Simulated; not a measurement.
# Ga2Ca2, a composed functional: a self-consistent calculation at fixed positions

Program: an electronic-structure code (development build), plane waves with its own PAW datasets. The cell is a known structure type with other elements put in, then strained and with its atoms displaced. It was generated, and needn't be a real material.

## Input

Lengths are in Å, energies in eV and positions fractional. Keys for the starting density, mixing and convergence are left out.

```yaml
crystal:
  lattice:
    - [4.582156, -0.051342, -0.042735]
    - [2.351436, -5.413304, 0.015307]
    - [0.037423, 0.027319, -4.069776]
  atoms:
    - { symbol: Ga, position: [0.34336, 0.2107, 0.788777] }
    - { symbol: Ga, position: [0.522119, 0.877166, 0.239177] }
    - { symbol: Ca, position: [0.127113, 0.741008, 0.722631] }
    - { symbol: Ca, position: [0.831892, 0.298973, 0.301072] }
kpoints:
  mp_grid: { grid: [4, 4, 5], shift: [0.0, 0.0, 0.0] }
magnetization:
  spin_polarized: false
scf:
  occupations: { method: methfessel_paxton, width: 0.0211 }
  lower_state_search: "off"
hamiltonian:
  pseudopotentials: { kind: paw }
  xc: { exchange: r2scan, correlation: pbe }
basis:
  ecutwfc: 500
```

## Result

- Free energy: -11224.3165 eV per cell, -2806.0791 eV per atom (its zero depends on the PAW datasets)
- Energy extrapolated to zero smearing: -11224.3166 eV per cell
- Valence electrons: 46
- k-points at the start of the run: 42
- Spin: not polarised

Electrons near each atom are the smooth valence density's integral over a sphere (radii in Å: Ga 1.40, Ca 1.40). The spheres may overlap, only waves up to 11 Å⁻¹ are summed, and the values aren't ionic charges.

| Atom | Electrons |
|---|---|
| Ga 1 | 12.06 |
| Ga 2 | 12.03 |
| Ca 3 | 8.41 |
| Ca 4 | 8.44 |

Long-wave Fourier components of the smooth valence density, as its integral over the cell times exp(-iG·r), in electrons:

| h k l | d, Å | Re | Im |
|---|---|---|---|
| 0 1 0 | 5.386 | 8.16 | -2.77 |
| 1 1 0 | 4.250 | -9.09 | -2.75 |
| 1 0 0 | 4.181 | -8.04 | -6.33 |
| 0 0 1 | 4.069 | -0.07 | -0.04 |
| 0 1 -1 | 3.268 | -2.75 | 2.19 |
| 0 1 1 | 3.225 | 6.10 | -4.21 |
| 1 1 1 | 2.957 | -20.5 | 0.04 |
| 1 0 1 | 2.950 | 13.7 | 2.76 |
| 1 1 -1 | 2.922 | 11.7 | 1.86 |
| 1 0 -1 | 2.884 | -20.0 | -7.75 |
| 1 2 0 | 2.857 | -9.54 | 1.16 |
| 1 -1 0 | 2.796 | -8.53 | -1.92 |
| 0 2 0 | 2.693 | -16.5 | 6.89 |
| 1 2 1 | 2.339 | -17.7 | 3.84 |

This state isn't known to be the ground state.
